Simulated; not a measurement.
# Sb6Ni8, PBE: a self-consistent calculation at fixed positions

Program: an electronic-structure code (development build), plane waves with its own PAW datasets. The cell is a known structure type with other elements put in, then strained and with its atoms displaced. It was generated, and needn't be a real material.

## Input

Lengths are in Å, energies in eV and positions fractional. Keys for the starting density, mixing and convergence are left out.

```yaml
crystal:
  lattice:
    - [0.080542, 3.404102, 0.015176]
    - [7.269802, -1.53914, -0.093183]
    - [1.908398, -0.000583, -9.503958]
  atoms:
    - { symbol: Sb, position: [0.058836, 0.132576, 0.721707] }
    - { symbol: Sb, position: [0.950584, 0.855488, 0.257239] }
    - { symbol: Ni, position: [0.993518, 0.998018, 0.006072] }
    - { symbol: Sb, position: [0.800486, 0.631399, 0.646273] }
    - { symbol: Sb, position: [0.174673, 0.342578, 0.353148] }
    - { symbol: Ni, position: [0.994855, 0.989796, 0.496819] }
    - { symbol: Ni, position: [0.460179, 0.878685, 0.718835] }
    - { symbol: Ni, position: [0.555689, 0.122772, 0.258095] }
    - { symbol: Ni, position: [0.205714, 0.42853, 0.81918] }
    - { symbol: Ni, position: [0.801568, 0.542027, 0.193469] }
    - { symbol: Sb, position: [0.370913, 0.713545, 0.97501] }
    - { symbol: Sb, position: [0.606155, 0.278602, 0.018839] }
    - { symbol: Ni, position: [0.615844, 0.295215, 0.554766] }
    - { symbol: Ni, position: [0.310639, 0.686681, 0.435543] }
kpoints:
  mp_grid: { grid: [5, 3, 2], shift: [0.0, 0.0, 0.5] }
magnetization:
  spin_polarized: false
scf:
  occupations: { method: fermi_dirac }
  lower_state_search: "off"
hamiltonian:
  pseudopotentials: { kind: paw }
  xc: pbe
basis:
  ecutwfc: 420
```

## Result

- Free energy: -85624.0207 eV per cell, -6116.0015 eV per atom (its zero depends on the PAW datasets)
- Energy extrapolated to zero smearing: -85623.8819 eV per cell
- Valence electrons: 234
- k-points at the start of the run: 15
- Spin: not polarised

Electrons near each atom are the smooth valence density's integral over a sphere (radii in Å: Sb 1.40, Ni 1.38). The spheres may overlap, only waves up to 11 Å⁻¹ are summed, and the values aren't ionic charges.

| Atom | Electrons |
|---|---|
| Sb 1 | 13.44 |
| Sb 2 | 13.42 |
| Ni 3 | 17.63 |
| Sb 4 | 13.27 |
| Sb 5 | 13.36 |
| Ni 6 | 17.50 |
| Ni 7 | 17.75 |
| Ni 8 | 17.80 |
| Ni 9 | 17.69 |
| Ni 10 | 17.68 |
| Sb 11 | 13.09 |
| Sb 12 | 13.23 |
| Ni 13 | 17.75 |
| Ni 14 | 17.62 |

Long-wave Fourier components of the smooth valence density, as its integral over the cell times exp(-iG·r), in electrons:

| h k l | d, Å | Re | Im |
|---|---|---|---|
| 0 0 1 | 9.481 | -15.6 | -2.54 |
| 0 1 0 | 7.144 | 10.8 | -3.24 |
| 0 1 1 | 6.381 | -2.85 | -0.84 |
| 0 1 -1 | 5.208 | -1.27 | -1.84 |
| 0 0 2 | 4.740 | -4.27 | -4.03 |
| 0 1 2 | 4.394 | 8.21 | -6.53 |
| 0 1 -2 | 3.618 | 7.97 | 7.47 |
| 0 2 1 | 3.599 | -2.80 | 1.26 |
| 0 2 0 | 3.572 | 2.86 | 1.79 |
| 1 0 0 | 3.344 | 5.09 | -2.56 |
| 1 -1 0 | 3.275 | 4.34 | -3.55 |
| 1 0 1 | 3.194 | 20.2 | -2.88 |
| 0 2 2 | 3.190 | -29.3 | -5.37 |
| 0 0 3 | 3.160 | 11.9 | 3.97 |

This state isn't known to be the ground state.
